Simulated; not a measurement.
# Sr2Be2O8, revPBE: a self-consistent calculation at fixed positions

Program: an electronic-structure code (development build), plane waves with its own PAW datasets. The cell is a known structure type with other elements put in, then strained and with its atoms displaced. It was generated, and needn't be a real material.

## Input

Lengths are in Å, energies in eV and positions fractional. Keys for the starting density, mixing and convergence are left out.

```yaml
crystal:
  lattice:
    - [-0.001464, 4.846762, 0.000977]
    - [4.864067, -0.001464, 0.002377]
    - [2.428469, 2.421485, -5.755186]
  atoms:
    - { symbol: Sr, position: [0.848642, 0.65565, 0.747907] }
    - { symbol: Sr, position: [0.141109, 0.398923, 0.261792] }
    - { symbol: Be, position: [0.384976, 0.109444, 0.736373] }
    - { symbol: Be, position: [0.625308, 0.846136, 0.255556] }
    - { symbol: O, position: [0.156593, 0.265993, 0.92697] }
    - { symbol: O, position: [0.774236, 0.922817, 0.421666] }
    - { symbol: O, position: [0.453348, 0.796265, 0.913222] }
    - { symbol: O, position: [0.312198, 0.660447, 0.400745] }
    - { symbol: O, position: [0.850584, 0.698346, 0.080395] }
    - { symbol: O, position: [0.220565, 0.03573, 0.616308] }
    - { symbol: O, position: [0.575427, 0.235166, 0.065842] }
    - { symbol: O, position: [0.722253, 0.338764, 0.600649] }
kpoints:
  mp_grid: { grid: [4, 4, 3], shift: [0.5, 0.0, 0.5] }
magnetization:
  spin_polarized: false
scf:
  occupations: { method: gaussian, width: 0.0478 }
  lower_state_search: "off"
hamiltonian:
  pseudopotentials: { kind: paw }
  xc: revpbe
basis:
  ecutwfc: 420
```

## Result

- Free energy: -11823.9896 eV per cell, -985.3325 eV per atom (its zero depends on the PAW datasets)
- Energy extrapolated to zero smearing: -11823.9800 eV per cell
- Valence electrons: 72
- k-points at the start of the run: 24
- Spin: not polarised

Electrons near each atom are the smooth valence density's integral over a sphere (radii in Å: Sr 1.40, Be 1.31, O 0.95). The spheres may overlap, only waves up to 11 Å⁻¹ are summed, and the values aren't ionic charges.

| Atom | Electrons |
|---|---|
| Sr 1 | 8.57 |
| Sr 2 | 8.39 |
| Be 3 | 4.56 |
| Be 4 | 4.01 |
| O 5 | 5.35 |
| O 6 | 5.47 |
| O 7 | 5.53 |
| O 8 | 5.58 |
| O 9 | 5.48 |
| O 10 | 5.58 |
| O 11 | 5.39 |
| O 12 | 5.48 |

Long-wave Fourier components of the smooth valence density, as its integral over the cell times exp(-iG·r), in electrons:

| h k l | d, Å | Re | Im |
|---|---|---|---|
| 0 0 1 | 5.757 | 0.75 | 1.61 |
| 0 1 0 | 4.482 | -3.87 | 2.72 |
| 0 1 1 | 4.479 | -4.17 | 2.43 |
| 1 0 0 | 4.468 | 1.87 | 1.38 |
| 1 0 1 | 4.466 | -6.19 | -0.29 |
| 1 -1 0 | 3.434 | 1.31 | -0.46 |
| 1 1 1 | 3.432 | 2.44 | -0.63 |
| 0 1 -1 | 3.014 | -2.83 | -4.84 |
| 0 1 2 | 3.011 | -2.71 | -1.51 |
| 1 0 -1 | 3.009 | -0.15 | 0.38 |
| 1 0 2 | 3.008 | 2.13 | 0.21 |
| 1 -1 1 | 2.950 | 14.0 | -0.69 |
| 1 1 0 | 2.949 | -9.71 | -1.06 |
| 1 -1 -1 | 2.949 | -9.77 | -2.91 |

This state isn't known to be the ground state.
